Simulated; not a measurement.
# Br4, PBE: a self-consistent calculation at fixed positions

Program: an electronic-structure code (development build), plane waves with its own PAW datasets. The cell is a known structure type with other elements put in, then strained and with its atoms displaced. It was generated, and needn't be a real material.

## Input

Lengths are in Å, energies in eV and positions fractional. Keys for the starting density, mixing and convergence are left out.

```yaml
crystal:
  lattice:
    - [3.239491, 2.317182, -0.006418]
    - [3.217125, -2.28592, -0.017785]
    - [0.03159, -0.020738, -8.475199]
  atoms:
    - { symbol: Br, position: [0.138837, 0.818898, 0.909334] }
    - { symbol: Br, position: [0.363023, 0.629068, 0.400505] }
    - { symbol: Br, position: [0.878699, 0.113896, 0.102247] }
    - { symbol: Br, position: [0.631906, 0.327644, 0.59816] }
kpoints:
  mp_grid: { grid: [5, 5, 2], shift: [0.5, 0.5, 0.5] }
magnetization:
  spin_polarized: false
scf:
  occupations: { method: fermi_dirac }
  lower_state_search: "off"
hamiltonian:
  pseudopotentials: { kind: paw }
  xc: pbe
basis:
  ecutwfc: 420
```

## Result

- Free energy: -11131.4565 eV per cell, -2782.8641 eV per atom (its zero depends on the PAW datasets)
- Energy extrapolated to zero smearing: -11131.4565 eV per cell
- Valence electrons: 28
- k-points at the start of the run: 25
- Spin: not polarised

Electrons near each atom are the smooth valence density's integral over a sphere (radii in Å: Br 1.40). The spheres may overlap, only waves up to 11 Å⁻¹ are summed, and the values aren't ionic charges.

| Atom | Electrons |
|---|---|
| Br 1 | 6.28 |
| Br 2 | 6.22 |
| Br 3 | 6.28 |
| Br 4 | 6.22 |

Long-wave Fourier components of the smooth valence density, as its integral over the cell times exp(-iG·r), in electrons:

| h k l | d, Å | Re | Im |
|---|---|---|---|
| 0 0 1 | 8.475 | 0.09 | -0.41 |
| 0 0 2 | 4.237 | 5.99 | -0.20 |
| 1 0 0 | 3.765 | 0.15 | -0.38 |
| 0 1 0 | 3.731 | 0.06 | 0.36 |
| 1 0 1 | 3.441 | 7.41 | -0.60 |
| 1 0 -1 | 3.441 | 7.71 | 0.06 |
| 0 1 1 | 3.425 | 6.65 | 0.95 |
| 0 1 -1 | 3.404 | 6.23 | 1.57 |
| 1 1 0 | 3.228 | 12.1 | 1.87 |
| 1 1 1 | 3.024 | -0.55 | -0.24 |
| 1 1 -1 | 3.009 | 0.62 | 0.31 |
| 0 0 3 | 2.825 | 0.23 | 0.16 |
| 1 0 2 | 2.815 | 6.99 | -0.50 |
| 1 0 -2 | 2.814 | -6.73 | -0.08 |

This state isn't known to be the ground state.
